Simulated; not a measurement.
# O8Ta2Lu2, r2SCAN: a self-consistent calculation at fixed positions

Program: an electronic-structure code (development build), plane waves with its own PAW datasets. The cell is disordered. It was generated, and needn't be a real material.

## Input

Lengths are in Å, energies in eV and positions fractional. Keys for the starting density, mixing and convergence are left out.

```yaml
crystal:
  lattice:
    - [5.056517, 0.494215, -0.299592]
    - [-1.248831, 5.497477, 0.512224]
    - [0.628465, 0.688878, 5.262907]
  atoms:
    - { symbol: O, position: [0.905799, 0.881134, 0.348045] }
    - { symbol: O, position: [0.143763, 0.709204, 0.488372] }
    - { symbol: O, position: [0.34926, 0.518114, 0.563556] }
    - { symbol: O, position: [0.653766, 0.942348, 0.177661] }
    - { symbol: O, position: [0.959415, 0.70196, 0.02189] }
    - { symbol: O, position: [0.257381, 0.660607, 0.785612] }
    - { symbol: O, position: [0.112179, 0.382394, 0.195316] }
    - { symbol: O, position: [0.410708, 0.710456, 0.284408] }
    - { symbol: Ta, position: [0.770204, 0.463936, 0.44237] }
    - { symbol: Ta, position: [0.671664, 0.878605, 0.763887] }
    - { symbol: Lu, position: [0.221131, 0.11124, 0.559414] }
    - { symbol: Lu, position: [0.52026, 0.327017, 0.985772] }
kpoints:
  mp_grid: { grid: [4, 4, 4], shift: [0.0, 0.0, 0.5] }
magnetization:
  spin_polarized: false
scf:
  occupations: { method: gaussian, width: 0.0344 }
  lower_state_search: "off"
hamiltonian:
  pseudopotentials: { kind: paw }
  xc: r2scan
basis:
  ecutwfc: 500
```

## Result

- Free energy: -53900.7941 eV per cell, -4491.7328 eV per atom (its zero depends on the PAW datasets)
- Energy extrapolated to zero smearing: -53900.7924 eV per cell
- Valence electrons: 124
- k-points at the start of the run: 32
- Spin: not polarised

Electrons near each atom are the smooth valence density's integral over a sphere (radii in Å: O 0.95, Ta 1.40, Lu 1.40). The spheres may overlap, only waves up to 11 Å⁻¹ are summed, and the values aren't ionic charges.

| Atom | Electrons |
|---|---|
| O 1 | 5.57 |
| O 2 | 5.68 |
| O 3 | 5.76 |
| O 4 | 5.58 |
| O 5 | 5.47 |
| O 6 | 5.55 |
| O 7 | 5.58 |
| O 8 | 5.54 |
| Ta 9 | 10.97 |
| Ta 10 | 10.97 |
| Lu 11 | 23.03 |
| Lu 12 | 22.92 |

Long-wave Fourier components of the smooth valence density, as the integral over the cell of the density times exp(-iG·r), in electrons:

| h k l | d, Å | Re | Im |
|---|---|---|---|
| 0 1 0 | 5.499 | -3.66 | -5.85 |
| 0 0 1 | 5.224 | -10.8 | 2.74 |
| 1 0 0 | 5.022 | -14.4 | -11.2 |
| 0 1 1 | 4.233 | -10.4 | 1.37 |
| 1 -1 0 | 4.013 | 16.4 | -16.9 |
| 1 0 1 | 3.813 | -12.0 | 13.0 |
| 1 1 0 | 3.464 | -1.58 | 11.6 |
| 0 1 -1 | 3.458 | -14.5 | -11.8 |
| 1 0 -1 | 3.454 | -28.1 | 26.7 |
| 1 -1 -1 | 3.291 | -10.0 | -7.00 |
| 1 1 1 | 3.185 | 5.49 | 31.9 |
| 1 -1 1 | 3.084 | -2.19 | 2.69 |
| 0 2 0 | 2.750 | -5.50 | 5.68 |
| 0 2 1 | 2.662 | -6.86 | 25.7 |

This state isn't known to be the ground state.
